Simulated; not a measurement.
# S2Nb, a composed functional: a self-consistent calculation at fixed positions

Program: an electronic-structure code (development build), plane waves with its own PAW datasets. The cell is a known structure type with other elements put in, at an estimated volume. It was generated, and needn't be a real material.

## Input

Lengths are in Å, energies in eV and positions fractional. Keys for the starting density, mixing and convergence are left out.

```yaml
crystal:
  lattice:
    - [0.85397905, -3.16719541, 0.0]
    - [0.85397905, -1.4684652, -2.80619485]
    - [6.30013911, 0.0, 0.0]
  atoms:
    - { symbol: S, position: [0.75, 0.75, 0.75] }
    - { symbol: S, position: [0.25, 0.25, 0.25] }
    - { symbol: Nb, position: [0.0, 0.0, 0.0] }
kpoints:
  mp_grid: { grid: [6, 6, 3], shift: [0.0, 0.0, 0.0] }
magnetization:
  spin_polarized: false
scf:
  occupations: { method: fermi_dirac }
  lower_state_search: "off"
hamiltonian:
  pseudopotentials: { kind: paw }
  xc: { exchange: pbe, correlation: pbe }
basis:
  ecutwfc: 420
```

## Result

- Free energy: -6359.2888 eV per cell, -2119.7629 eV per atom (its zero depends on the PAW datasets)
- Energy extrapolated to zero smearing: -6359.2534 eV per cell
- Valence electrons: 25
- k-points at the start of the run: 34
- Spin: not polarised

Electrons near each atom are the smooth valence density's integral over a sphere (radii in Å: S 1.32, Nb 1.40). The spheres may overlap, only waves up to 11 Å⁻¹ are summed, and the values aren't ionic charges.

| Atom | Electrons |
|---|---|
| S 1 | 5.52 |
| S 2 | 5.52 |
| Nb 3 | 11.67 |

Long-wave Fourier components of the smooth valence density, as the integral over the cell of the density times exp(-iG·r), in electrons:

| h k l | d, Å | Re | Im |
|---|---|---|---|
| 0 0 1 | 6.009 | 10.7 | 0.00 |
| 0 0 2 | 3.004 | 1.48 | 0.00 |
| 0 1 0 | 2.806 | 6.26 | 0.00 |
| 1 1 1 | 2.806 | 6.26 | 0.00 |
| 1 0 0 | 2.806 | 6.26 | 0.00 |
| 0 1 1 | 2.709 | 1.66 | 0.00 |
| 1 0 1 | 2.709 | 1.66 | 0.00 |
| 1 1 0 | 2.709 | 1.66 | 0.00 |
| 0 1 -1 | 2.403 | 8.27 | 0.00 |
| 1 0 -1 | 2.403 | 8.27 | 0.00 |
| 1 1 2 | 2.403 | 8.27 | 0.00 |
| 0 1 2 | 2.231 | 4.39 | 0.00 |
| 1 0 2 | 2.231 | 4.39 | 0.00 |
| 1 1 -1 | 2.231 | 4.39 | 0.00 |

This state isn't known to be the ground state.
